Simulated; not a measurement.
# Fe2Zr6, PBE: a self-consistent calculation at fixed positions

Program: an electronic-structure code (development build), plane waves with its own PAW datasets. The cell matches entry 1527778 of the Crystallography Open Database, at 0.998 times its volume per atom.

## Input

Lengths are in Å, energies in eV and positions fractional. Keys for the starting density, mixing and convergence are left out.

```yaml
crystal:
  lattice:
    - [3.318735, 0.0, 0.0]
    - [1.659368, -5.479261, 0.0]
    - [0.0, 0.0, -8.818981]
  atoms:
    - { symbol: Fe, position: [0.761, 0.478, 0.75] }
    - { symbol: Fe, position: [0.239, 0.522, 0.25] }
    - { symbol: Zr, position: [0.4307, 0.1386, 0.75] }
    - { symbol: Zr, position: [0.5693, 0.8614, 0.25] }
    - { symbol: Zr, position: [0.1373, 0.7254, 0.9419] }
    - { symbol: Zr, position: [0.8627, 0.2746, 0.4419] }
    - { symbol: Zr, position: [0.8627, 0.2746, 0.0581] }
    - { symbol: Zr, position: [0.1373, 0.7254, 0.5581] }
kpoints:
  mp_grid: { grid: [6, 4, 2], shift: [0.0, 0.5, 0.5] }
magnetization:
  spin_polarized: false
scf:
  occupations: { method: fermi_dirac }
  lower_state_search: "off"
hamiltonian:
  pseudopotentials: { kind: paw }
  xc: pbe
basis:
  ecutwfc: 420
```

## Result

- Free energy: -34064.7374 eV per cell, -4258.0922 eV per atom (its zero depends on the PAW datasets)
- Energy extrapolated to zero smearing: -34064.5566 eV per cell
- Valence electrons: 104
- k-points at the start of the run: 12
- Spin: not polarised

Electrons near each atom are the smooth valence density's integral over a sphere (radii in Å: Fe 1.40, Zr 1.40). The spheres may overlap, only waves up to 11 Å⁻¹ are summed, and the values aren't ionic charges.

| Atom | Electrons |
|---|---|
| Fe 1 | 16.00 |
| Fe 2 | 16.00 |
| Zr 3 | 10.18 |
| Zr 4 | 10.18 |
| Zr 5 | 10.07 |
| Zr 6 | 10.07 |
| Zr 7 | 10.07 |
| Zr 8 | 10.07 |

Long-wave Fourier components of the smooth valence density, as its integral over the cell times exp(-iG·r), in electrons:

| h k l | d, Å | Re | Im |
|---|---|---|---|
| 0 1 0 | 5.479 | -22.2 | 0.00 |
| 0 1 1 | 4.654 | 4.91 | 0.00 |
| 0 1 -1 | 4.654 | -4.91 | 0.00 |
| 0 0 2 | 4.410 | -19.0 | 0.00 |
| 0 1 2 | 3.435 | 12.5 | 0.00 |
| 0 1 -2 | 3.435 | 12.5 | 0.00 |
| 1 0 0 | 3.176 | 6.58 | 0.00 |
| 1 1 0 | 3.176 | 6.58 | 0.00 |
| 1 0 1 | 2.988 | -11.6 | 0.00 |
| 1 0 -1 | 2.988 | 11.6 | 0.00 |
| 1 1 1 | 2.988 | 11.6 | 0.00 |
| 1 1 -1 | 2.988 | -11.6 | 0.00 |
| 0 2 0 | 2.740 | -0.96 | 0.00 |
| 0 2 1 | 2.616 | 6.20 | 0.00 |

This state isn't known to be the ground state.
